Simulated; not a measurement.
# B2O6V2, PBE: a self-consistent calculation at fixed positions

Program: an electronic-structure code (development build), plane waves with its own PAW datasets. The cell matches entry 2310095 of the Crystallography Open Database, at 0.985 times its volume per atom.

## Input

Lengths are in Å, energies in eV and positions fractional. Keys for the starting density, mixing and convergence are left out.

```yaml
crystal:
  lattice:
    - [2.274892, 3.940224, 0.0]
    - [-2.274892, 3.940224, 0.0]
    - [0.0, -2.626816, 4.749096]
  atoms:
    - { symbol: B, position: [0.25, 0.25, 0.75] }
    - { symbol: B, position: [0.75, 0.75, 0.25] }
    - { symbol: O, position: [0.95, 0.25, 0.75] }
    - { symbol: O, position: [0.55, 0.95, 0.75] }
    - { symbol: O, position: [0.25, 0.55, 0.75] }
    - { symbol: O, position: [0.05, 0.75, 0.25] }
    - { symbol: O, position: [0.45, 0.05, 0.25] }
    - { symbol: O, position: [0.75, 0.45, 0.25] }
    - { symbol: V, position: [0.0, 0.0, 0.0] }
    - { symbol: V, position: [0.5, 0.5, 0.5] }
kpoints:
  mp_grid: { grid: [5, 5, 4], shift: [0.5, 0.5, 0.0] }
magnetization:
  spin_polarized: false
scf:
  occupations: { method: fermi_dirac }
  lower_state_search: "off"
hamiltonian:
  pseudopotentials: { kind: paw }
  xc: pbe
basis:
  ecutwfc: 420
```

## Result

- Free energy: -9547.8700 eV per cell, -954.7870 eV per atom (its zero depends on the PAW datasets)
- Energy extrapolated to zero smearing: -9547.6704 eV per cell
- Valence electrons: 68
- k-points at the start of the run: 33
- Spin: not polarised

Electrons near each atom are the smooth valence density's integral over a sphere (radii in Å: B 1.15, O 0.95, V 1.40). The spheres may overlap, only waves up to 11 Å⁻¹ are summed, and the values aren't ionic charges.

| Atom | Electrons |
|---|---|
| B 1 | 5.48 |
| B 2 | 5.48 |
| O 3 | 5.94 |
| O 4 | 5.94 |
| O 5 | 5.94 |
| O 6 | 5.94 |
| O 7 | 5.94 |
| O 8 | 5.94 |
| V 9 | 12.92 |
| V 10 | 12.92 |

Long-wave Fourier components of the smooth valence density, as its integral over the cell times exp(-iG·r), in electrons:

| h k l | d, Å | Re | Im |
|---|---|---|---|
| 0 1 -1 | 3.448 | 11.5 | 0.00 |
| 1 0 -1 | 3.448 | 11.5 | 0.00 |
| 1 1 0 | 3.448 | 11.5 | 0.00 |
| 0 1 1 | 2.642 | 20.1 | 0.00 |
| 1 0 1 | 2.642 | 20.1 | 0.00 |
| 1 1 -2 | 2.642 | 20.1 | 0.00 |
| 0 0 2 | 2.374 | -10.3 | 0.00 |
| 1 -1 0 | 2.275 | 4.25 | 0.00 |
| 1 2 -1 | 2.275 | 4.25 | 0.00 |
| 2 1 -1 | 2.275 | 4.25 | 0.00 |
| 1 2 0 | 2.052 | -15.8 | 0.00 |
| 1 2 -2 | 2.052 | 15.8 | 0.00 |
| 1 -1 1 | 2.052 | -15.8 | 0.00 |
| 1 -1 -1 | 2.052 | 15.8 | 0.00 |

This state isn't known to be the ground state.
